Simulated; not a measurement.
# Mg2Si8Os5, a composed functional: a self-consistent calculation at fixed positions

Program: an electronic-structure code (development build), plane waves with its own PAW datasets. The cell is a crystal's, with a point defect. It was generated, and needn't be a real material.

## Input

Lengths are in Å, energies in eV and positions fractional. Keys for the starting density, mixing and convergence are left out.

```yaml
crystal:
  lattice:
    - [3.201304, 0.021378, -0.03818]
    - [1.557133, -6.752268, -0.037033]
    - [0.127904, -0.029529, -10.956742]
  atoms:
    - { symbol: Mg, position: [0.518461, 0.991954, 0.999418] }
    - { symbol: Mg, position: [0.526016, 4.5e-05, 0.499032] }
    - { symbol: Si, position: [0.139497, 0.694152, 0.890178] }
    - { symbol: Si, position: [0.859354, 0.303464, 0.393783] }
    - { symbol: Si, position: [0.814497, 0.320654, 0.107141] }
    - { symbol: Si, position: [0.197598, 0.686258, 0.623928] }
    - { symbol: Si, position: [0.399733, 0.240487, 0.751542] }
    - { symbol: Si, position: [0.609822, 0.767122, 0.245752] }
    - { symbol: Os, position: [0.022953, 0.972039, 0.747458] }
    - { symbol: Os, position: [0.015242, 0.006706, 0.238165] }
    - { symbol: Si, position: [0.658297, 0.680237, 0.752196] }
    - { symbol: Si, position: [0.347734, 0.302812, 0.259408] }
    - { symbol: Os, position: [0.224135, 0.599354, 0.388887] }
    - { symbol: Os, position: [0.812797, 0.389431, 0.605295] }
    - { symbol: Os, position: [0.18627, 0.606925, 0.113853] }
kpoints:
  mp_grid: { grid: [6, 3, 2], shift: [0.0, 0.5, 0.0] }
magnetization:
  spin_polarized: false
scf:
  occupations: { method: fermi_dirac }
  lower_state_search: "off"
hamiltonian:
  pseudopotentials: { kind: paw }
  xc: { exchange: { pbe: 0.63, rpw86: 0.37 }, correlation: pbe }
basis:
  ecutwfc: 420
```

## Result

- Free energy: -66034.9363 eV per cell, -4402.3291 eV per atom (its zero depends on the PAW datasets)
- Energy extrapolated to zero smearing: -66034.8127 eV per cell
- Valence electrons: 132
- k-points at the start of the run: 20
- Spin: not polarised

Electrons near each atom are the smooth valence density's integral over a sphere (radii in Å: Mg 1.40, Si 1.40, Os 1.40). The spheres may overlap, only waves up to 11 Å⁻¹ are summed, and the values aren't ionic charges.

| Atom | Electrons |
|---|---|
| Mg 1 | 8.85 |
| Mg 2 | 8.83 |
| Si 3 | 3.88 |
| Si 4 | 4.18 |
| Si 5 | 3.75 |
| Si 6 | 4.23 |
| Si 7 | 3.65 |
| Si 8 | 4.47 |
| Os 9 | 15.13 |
| Os 10 | 15.15 |
| Si 11 | 4.55 |
| Si 12 | 4.47 |
| Os 13 | 14.90 |
| Os 14 | 14.97 |
| Os 15 | 15.00 |

Long-wave Fourier components of the smooth valence density, as its integral over the cell times exp(-iG·r), in electrons:

| h k l | d, Å | Re | Im |
|---|---|---|---|
| 0 0 1 | 10.954 | -11.1 | -10.1 |
| 0 1 0 | 6.762 | 6.26 | 10.3 |
| 0 1 1 | 5.769 | 15.9 | 15.1 |
| 0 1 -1 | 5.740 | 2.61 | 1.12 |
| 0 0 2 | 5.477 | -10.9 | -15.0 |
| 0 1 2 | 4.268 | -18.5 | 5.43 |
| 0 1 -2 | 4.245 | -5.32 | -8.02 |
| 0 0 3 | 3.651 | 2.43 | -9.19 |
| 0 2 0 | 3.381 | 32.7 | -6.18 |
| 0 2 1 | 3.236 | -19.0 | -9.86 |
| 0 2 -1 | 3.226 | 16.1 | -4.06 |
| 0 1 3 | 3.220 | 8.89 | 3.97 |
| 0 1 -3 | 3.205 | -18.3 | -9.09 |
| 1 0 0 | 3.124 | 12.7 | -9.49 |

This state isn't known to be the ground state.
